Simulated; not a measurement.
# GdCs2O4I, a composed functional: a self-consistent calculation at fixed positions

Program: an electronic-structure code (development build), plane waves with its own PAW datasets. The cell is a known structure type with other elements put in, at an estimated volume. It was generated, and needn't be a real material.

## Input

Lengths are in Å, energies in eV and positions fractional. Keys for the starting density, mixing and convergence are left out.

```yaml
crystal:
  lattice:
    - [4.133714, 0.0, 0.0]
    - [0.0, 4.133714, 0.0]
    - [0.0, 0.0, 10.085516]
  atoms:
    - { symbol: Gd, position: [0.0, 0.0, 0.0] }
    - { symbol: Cs, position: [0.5, 0.5, 0.7396] }
    - { symbol: Cs, position: [0.5, 0.5, 0.2604] }
    - { symbol: O, position: [0.5, 0.0, 0.856] }
    - { symbol: O, position: [0.0, 0.5, 0.856] }
    - { symbol: O, position: [0.5, 0.0, 0.144] }
    - { symbol: O, position: [0.0, 0.5, 0.144] }
    - { symbol: I, position: [0.0, 0.0, 0.5] }
kpoints:
  mp_grid: { grid: [4, 4, 2], shift: [0.0, 0.0, 0.5] }
magnetization:
  spin_polarized: false
scf:
  occupations: { method: fermi_dirac }
  lower_state_search: "off"
hamiltonian:
  pseudopotentials: { kind: paw }
  xc: { exchange: slater, correlation: pbe }
basis:
  ecutwfc: 420
```

## Result

- Free energy: -29412.2354 eV per cell, -3676.5294 eV per atom (its zero depends on the PAW datasets)
- Energy extrapolated to zero smearing: -29411.7879 eV per cell
- Valence electrons: 77
- k-points at the start of the run: 6
- Spin: not polarised

Electrons near each atom are the smooth valence density's integral over a sphere (radii in Å: Gd 1.40, Cs 1.40, O 0.95, I 1.40). The spheres may overlap, only waves up to 11 Å⁻¹ are summed, and the values aren't ionic charges.

| Atom | Electrons |
|---|---|
| Gd 1 | 15.63 |
| Cs 2 | 6.78 |
| Cs 3 | 6.78 |
| O 4 | 5.43 |
| O 5 | 5.43 |
| O 6 | 5.43 |
| O 7 | 5.43 |
| I 8 | 14.94 |

Long-wave Fourier components of the smooth valence density, as its integral over the cell times exp(-iG·r), in electrons:

| h k l | d, Å | Re | Im |
|---|---|---|---|
| 0 0 1 | 10.085 | 14.2 | 0.00 |
| 0 0 2 | 5.043 | 11.2 | 0.00 |
| 0 1 0 | 4.134 | 15.9 | 0.00 |
| 1 0 0 | 4.134 | 15.9 | 0.00 |
| 0 1 1 | 3.825 | 1.00 | 0.00 |
| 0 1 -1 | 3.825 | 1.00 | 0.00 |
| 1 0 1 | 3.825 | 1.00 | 0.00 |
| 1 0 -1 | 3.825 | 1.00 | 0.00 |
| 0 0 3 | 3.362 | -15.3 | 0.00 |
| 0 1 2 | 3.197 | 28.2 | 0.00 |
| 0 1 -2 | 3.197 | 28.2 | 0.00 |
| 1 0 2 | 3.197 | 28.2 | 0.00 |
| 1 0 -2 | 3.197 | 28.2 | 0.00 |
| 1 1 0 | 2.923 | 8.21 | 0.00 |

This state isn't known to be the ground state.
